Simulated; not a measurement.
# N2SbTh2, r2SCAN: a self-consistent calculation at fixed positions

Program: an electronic-structure code (development build), plane waves with its own PAW datasets. The cell matches entry 2106251 of the Crystallography Open Database, at 0.998 times its volume per atom.

## Input

Lengths are in Å, energies in eV and positions fractional. Keys for the starting density, mixing and convergence are left out.

```yaml
crystal:
  lattice:
    - [0.0, 4.046338, 0.0]
    - [4.046338, 0.0, 0.0]
    - [2.023169, 2.023169, -6.780539]
  atoms:
    - { symbol: "N", position: [0.25, 0.75, 0.5] }
    - { symbol: "N", position: [0.75, 0.25, 0.5] }
    - { symbol: Sb, position: [0.0, 0.0, 0.0] }
    - { symbol: Th, position: [0.344, 0.344, 0.312] }
    - { symbol: Th, position: [0.656, 0.656, 0.688] }
kpoints:
  mp_grid: { grid: [5, 5, 3], shift: [0.0, 0.0, 0.0] }
magnetization:
  spin_polarized: false
scf:
  occupations: { method: fermi_dirac }
  lower_state_search: "off"
hamiltonian:
  pseudopotentials: { kind: paw }
  xc: r2scan
basis:
  ecutwfc: 500
```

## Result

- Free energy: -33766.2958 eV per cell, -6753.2592 eV per atom (its zero depends on the PAW datasets)
- Energy extrapolated to zero smearing: -33766.2643 eV per cell
- Valence electrons: 49
- k-points at the start of the run: 24
- Spin: not polarised

Electrons near each atom are the smooth valence density's integral over a sphere (radii in Å: N 1.02, Sb 1.40, Th 1.40). The spheres may overlap, only waves up to 11 Å⁻¹ are summed, and the values aren't ionic charges.

| Atom | Electrons |
|---|---|
| N 1 | 4.95 |
| N 2 | 4.95 |
| Sb 3 | 13.14 |
| Th 4 | 8.60 |
| Th 5 | 8.60 |

Long-wave Fourier components of the smooth valence density, as its integral over the cell times exp(-iG·r), in electrons:

| h k l | d, Å | Re | Im |
|---|---|---|---|
| 0 0 1 | 6.780 | -3.37 | 0.00 |
| 0 1 0 | 3.877 | 4.32 | 0.00 |
| 0 1 1 | 3.877 | 4.32 | 0.00 |
| 1 0 0 | 3.877 | 4.32 | 0.00 |
| 1 0 1 | 3.877 | 4.32 | 0.00 |
| 0 0 2 | 3.390 | 10.8 | 0.00 |
| 0 1 2 | 3.015 | 16.5 | 0.00 |
| 0 1 -1 | 3.015 | 16.5 | 0.00 |
| 1 0 2 | 3.015 | 16.5 | 0.00 |
| 1 0 -1 | 3.015 | 16.5 | 0.00 |
| 1 1 1 | 2.861 | 8.65 | 0.00 |
| 1 -1 0 | 2.861 | 8.65 | 0.00 |
| 1 1 0 | 2.636 | 11.9 | 0.00 |
| 1 1 2 | 2.636 | 11.9 | 0.00 |

This state isn't known to be the ground state.
